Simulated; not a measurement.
# Pr2Cu2Ga6, a composed functional: a self-consistent calculation at fixed positions

Program: an electronic-structure code (development build), plane waves with its own PAW datasets. The cell is strained, with displaced atoms. It was generated, and needn't be a real material.

## Input

Lengths are in Å, energies in eV and positions fractional. Keys for the starting density, mixing and convergence are left out.

```yaml
crystal:
  lattice:
    - [0.282932, 8.694277, -0.09384]
    - [4.204858, 0.141466, -0.034618]
    - [2.216295, 2.302762, -5.236523]
  atoms:
    - { symbol: Pr, position: [0.084915, 0.156992, 0.699274] }
    - { symbol: Pr, position: [0.574889, 0.135934, 0.726108] }
    - { symbol: Cu, position: [0.261346, 0.533354, 0.963742] }
    - { symbol: Cu, position: [0.753121, 0.491126, 0.977957] }
    - { symbol: Ga, position: [0.445403, 0.414904, 0.177933] }
    - { symbol: Ga, position: [0.960992, 0.400055, 0.188628] }
    - { symbol: Ga, position: [0.19292, 0.894249, 0.205952] }
    - { symbol: Ga, position: [0.694282, 0.8926, 0.211997] }
    - { symbol: Ga, position: [0.366423, 0.732573, 0.512294] }
    - { symbol: Ga, position: [0.876779, 0.735506, 0.499241] }
kpoints:
  mp_grid: { grid: [3, 5, 4], shift: [0.0, 0.0, 0.0] }
magnetization:
  spin_polarized: false
scf:
  occupations: { method: fermi_dirac }
  lower_state_search: "off"
hamiltonian:
  pseudopotentials: { kind: paw }
  xc: { exchange: { pbe: 0.16, slater: 0.84 }, correlation: pbe }
basis:
  ecutwfc: 420
```

## Result

- Free energy: -48675.6419 eV per cell, -4867.5642 eV per atom (its zero depends on the PAW datasets)
- Energy extrapolated to zero smearing: -48675.1681 eV per cell
- Valence electrons: 142
- k-points at the start of the run: 31
- Spin: not polarised

Electrons near each atom are the smooth valence density's integral over a sphere (radii in Å: Pr 1.40, Cu 1.40, Ga 1.40). The spheres may overlap, only waves up to 11 Å⁻¹ are summed, and the values aren't ionic charges.

| Atom | Electrons |
|---|---|
| Pr 1 | 10.35 |
| Pr 2 | 10.36 |
| Cu 3 | 18.84 |
| Cu 4 | 18.74 |
| Ga 5 | 12.15 |
| Ga 6 | 12.11 |
| Ga 7 | 12.16 |
| Ga 8 | 12.12 |
| Ga 9 | 12.17 |
| Ga 10 | 12.19 |

Long-wave Fourier components of the smooth valence density, as its integral over the cell times exp(-iG·r), in electrons:

| h k l | d, Å | Re | Im |
|---|---|---|---|
| 1 0 0 | 7.948 | -0.27 | -2.24 |
| 1 0 1 | 5.470 | -1.33 | -1.43 |
| 0 0 1 | 5.194 | 21.9 | -16.9 |
| 2 0 1 | 4.035 | -21.0 | -11.8 |
| 2 0 0 | 3.974 | -23.4 | 8.57 |
| 0 1 1 | 3.913 | -21.8 | -13.5 |
| 0 1 0 | 3.871 | -25.8 | 12.4 |
| 1 1 1 | 3.831 | 4.27 | 0.62 |
| 1 0 -1 | 3.717 | -4.22 | 2.31 |
| 1 -1 0 | 3.625 | -3.19 | 1.81 |
| 1 1 0 | 3.351 | 3.99 | -0.13 |
| 1 -1 -1 | 3.259 | -2.56 | 1.61 |
| 2 1 1 | 3.121 | 22.2 | -0.51 |
| 2 -1 0 | 2.922 | 21.2 | -3.13 |

This state isn't known to be the ground state.
